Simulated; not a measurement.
# LaPb, r2SCAN0: a self-consistent calculation at fixed positions

Program: an electronic-structure code (development build), plane waves with its own PAW datasets. The cell is a known structure type with other elements put in, then strained and with its atoms displaced. It was generated, and needn't be a real material.

## Input

Lengths are in Å, energies in eV and positions fractional. Keys for the starting density, mixing and convergence are left out.

```yaml
crystal:
  lattice:
    - [-0.002789, 3.318768, 3.314718]
    - [3.313081, -0.004521, 3.31645]
    - [3.314115, 3.321534, -0.005555]
  atoms:
    - { symbol: La, position: [0.99816, 0.007018, 0.0117] }
    - { symbol: Pb, position: [0.502249, 0.530105, 0.50042] }
kpoints:
  mp_grid: { grid: [3, 3, 3], shift: [0, 0, 0] }
magnetization:
  spin_polarized: false
scf:
  occupations: { method: fermi_dirac }
hamiltonian:
  pseudopotentials: { kind: paw }
  xc: r2scan0
basis:
  ecutwfc: 500
```

## Result

The hybrid ran on the mesh above. Its free energy and density were then corrected to a 5×5×5 mesh, by adding the change that an r2SCAN run showed between the two meshes.

- Free energy: -18184.3392 eV per cell, -9092.1696 eV per atom (its zero depends on the PAW datasets)
- Valence electrons: 25
- k-points at the start of the run: 14
- Spin: not polarised

Electrons near each atom are the smooth valence density's integral over a sphere (radii in Å: La 1.40, Pb 1.40). The spheres may overlap, only waves up to 11 Å⁻¹ are summed, and the values aren't ionic charges.

| Atom | Electrons |
|---|---|
| La 1 | 8.09 |
| Pb 2 | 12.19 |

Long-wave Fourier components of the smooth valence density, as its integral over the cell times exp(-iG·r), in electrons:

| h k l | d, Å | Re | Im |
|---|---|---|---|
| 0 0 1 | 3.836 | -3.85 | -0.39 |
| 0 1 0 | 3.834 | -3.67 | 1.52 |
| 1 0 0 | 3.831 | -3.83 | 0.20 |
| 1 1 1 | 3.827 | -3.67 | 1.33 |
| 1 0 1 | 3.322 | 12.8 | -0.41 |
| 1 1 0 | 3.318 | 12.7 | -1.84 |
| 0 1 1 | 3.315 | 12.6 | -2.11 |
| 0 1 -1 | 2.350 | 7.75 | -0.93 |
| 1 -1 0 | 2.347 | 7.75 | 1.09 |
| 1 0 -1 | 2.347 | 7.82 | 0.14 |
| 1 1 2 | 2.346 | 7.67 | -1.56 |
| 2 1 1 | 2.345 | 7.69 | -1.41 |
| 1 2 1 | 2.344 | 7.37 | -2.47 |
| 1 -1 1 | 2.004 | -2.69 | -0.76 |

This state isn't known to be the ground state.
